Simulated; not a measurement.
# Tm2CuH6, PBE: a self-consistent calculation at fixed positions

Program: an electronic-structure code (development build), plane waves with its own PAW datasets. The cell is a known structure type with other elements put in, at an estimated volume. It was generated, and needn't be a real material.

## Input

Lengths are in Å, energies in eV and positions fractional. Keys for the starting density, mixing and convergence are left out.

```yaml
crystal:
  lattice:
    - [5.22375976, 0.0, 0.0]
    - [-2.61187938, 4.52391146, 0.0]
    - [0.0, 0.0, 3.89003339]
  atoms:
    - { symbol: Tm, position: [0.3333, 0.6667, 0.2641], spin: 2.0 }
    - { symbol: Tm, position: [0.6667, 0.3333, 0.7359], spin: -2.0 }
    - { symbol: Cu, position: [0.0, 0.0, 0.0], spin: 1.0 }
    - { symbol: H, position: [0.8221, 0.1779, 0.243], spin: 0.0 }
    - { symbol: H, position: [0.8221, 0.6442, 0.243], spin: 0.0 }
    - { symbol: H, position: [0.3558, 0.1779, 0.243], spin: 0.0 }
    - { symbol: H, position: [0.1779, 0.8221, 0.757], spin: 0.0 }
    - { symbol: H, position: [0.6442, 0.8221, 0.757], spin: 0.0 }
    - { symbol: H, position: [0.1779, 0.3558, 0.757], spin: 0.0 }
kpoints:
  mp_grid: { grid: [4, 4, 5], shift: [0.0, 0.0, 0.5] }
magnetization:
  spin_polarized: true
scf:
  occupations: { method: cold, width: 0.2947 }
hamiltonian:
  pseudopotentials: { kind: paw }
  xc: pbe
basis:
  ecutwfc: 420
```

## Result

- Free energy: -32546.6108 eV per cell, -3616.2901 eV per atom (its zero depends on the PAW datasets)
- Energy extrapolated to zero smearing: -32546.5789 eV per cell
- Valence electrons: 71
- k-points at the start of the run: 42 (the crystal's symmetry wasn't imposed)
- Spin: collinear
- Total spin moment of the cell: about 0.0 μB

Electrons near each atom are the smooth valence density's integral over a sphere (radii in Å: Tm 1.40, Cu 1.40, H 0.66). The spheres may overlap, only waves up to 11 Å⁻¹ are summed, and the values aren't ionic charges. The spin moments are the program's own, from other spheres that don't overlap.

| Atom | Electrons | Spin moment, μB |
|---|---|---|
| Tm 1 | 20.83 | 1.36 |
| Tm 2 | 20.83 | -1.36 |
| Cu 3 | 18.63 | 0.00 |
| H 4 | 0.65 | 0.00 |
| H 5 | 0.65 | 0.00 |
| H 6 | 0.65 | 0.00 |
| H 7 | 0.65 | 0.00 |
| H 8 | 0.65 | 0.00 |
| H 9 | 0.65 | 0.00 |

Long-wave Fourier components of the smooth valence density, as its integral over the cell times exp(-iG·r), in electrons:

| h k l | d, Å | Re | Im |
|---|---|---|---|
| 0 1 0 | 4.524 | -1.71 | 0.00 |
| 1 0 0 | 4.524 | -1.71 | 0.00 |
| 1 -1 0 | 4.524 | -1.74 | 0.00 |
| 0 0 1 | 3.890 | 13.1 | 0.00 |
| 0 1 1 | 2.950 | 41.2 | 0.00 |
| 0 1 -1 | 2.950 | -9.61 | 0.00 |
| 1 0 1 | 2.950 | -9.61 | 0.00 |
| 1 0 -1 | 2.950 | 41.2 | 0.00 |
| 1 -1 1 | 2.950 | 41.2 | 0.00 |
| 1 -1 -1 | 2.950 | -9.60 | 0.00 |
| 1 1 0 | 2.612 | 41.3 | 0.00 |
| 1 -2 0 | 2.612 | 41.3 | 0.00 |
| 2 -1 0 | 2.612 | 41.3 | 0.00 |
| 0 2 0 | 2.262 | -2.22 | 0.00 |

This state isn't known to be the ground state. An open f shell has many self-consistent states, and a run often ends in a higher one.
